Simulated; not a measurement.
# CuCl2Ca2O2, a composed functional: a self-consistent calculation at fixed positions

Program: an electronic-structure code (development build), plane waves with its own PAW datasets. The cell is a slab in vacuum. It was generated, and needn't be a real material.

## Input

Lengths are in Å, energies in eV and positions fractional. Keys for the starting density, mixing and convergence are left out.

```yaml
crystal:
  lattice:
    - [5.565031, 0.0, 0.0]
    - [-2.81062, 7.528878, 0.0]
    - [0.0, 0.0, 13.507021]
  atoms:
    - { symbol: Cu, position: [0.097704, 0.98236, 0.147496] }
    - { symbol: Cl, position: [0.304729, 0.351727, 0.159942] }
    - { symbol: Cl, position: [0.946304, 0.639998, 0.150038] }
    - { symbol: Ca, position: [0.511769, 0.788912, 0.147659] }
    - { symbol: Ca, position: [0.723934, 0.208866, 0.150915] }
    - { symbol: O, position: [0.871467, 0.004698, 0.049082] }
    - { symbol: O, position: [0.355521, 0.980872, 0.050199] }
kpoints:
  mp_grid: { grid: [4, 3, 1], shift: [0.5, 0.0, 0.0] }
magnetization:
  spin_polarized: true
scf:
  occupations: { method: fermi_dirac }
hamiltonian:
  pseudopotentials: { kind: paw }
  xc: { exchange: { rpw86: 0.37, slater: 0.63 }, correlation: pbesol }
basis:
  ecutwfc: 420
```

## Result

- Free energy: -13375.6610 eV per cell, -1910.8087 eV per atom (its zero depends on the PAW datasets)
- Energy extrapolated to zero smearing: -13375.6322 eV per cell
- Valence electrons: 65
- k-points at the start of the run: 6
- Spin: collinear, with every site's spin moment under 0.01 μB

Electrons near each atom are the smooth valence density's integral over a sphere (radii in Å: Cu 1.40, Cl 1.28, Ca 1.40, O 0.95). The spheres may overlap, only waves up to 11 Å⁻¹ are summed, and the values aren't ionic charges.

| Atom | Electrons |
|---|---|
| Cu 1 | 18.73 |
| Cl 2 | 6.13 |
| Cl 3 | 6.15 |
| Ca 4 | 8.39 |
| Ca 5 | 8.33 |
| O 6 | 5.41 |
| O 7 | 5.40 |

Long-wave Fourier components of the smooth valence density, as its integral over the cell times exp(-iG·r), in electrons:

| h k l | d, Å | Re | Im |
|---|---|---|---|
| 0 0 1 | 13.507 | 41.7 | -45.0 |
| 0 1 0 | 7.529 | 26.1 | 2.34 |
| 0 0 2 | 6.753 | -5.02 | -51.5 |
| 0 1 1 | 6.576 | 21.3 | -12.6 |
| 0 1 -1 | 6.576 | 18.6 | 16.5 |
| 1 -1 0 | 5.226 | 7.28 | -6.63 |
| 1 0 0 | 5.214 | 9.05 | -5.69 |
| 0 1 2 | 5.027 | 8.12 | -19.3 |
| 0 1 -2 | 5.027 | 3.61 | 20.7 |
| 1 -1 1 | 4.874 | -1.38 | -9.83 |
| 1 -1 -1 | 4.874 | 9.32 | 2.15 |
| 1 0 1 | 4.864 | 1.04 | -10.1 |
| 1 0 -1 | 4.864 | 10.0 | 3.67 |
| 0 0 3 | 4.502 | -33.2 | -21.5 |

This state isn't known to be the ground state.
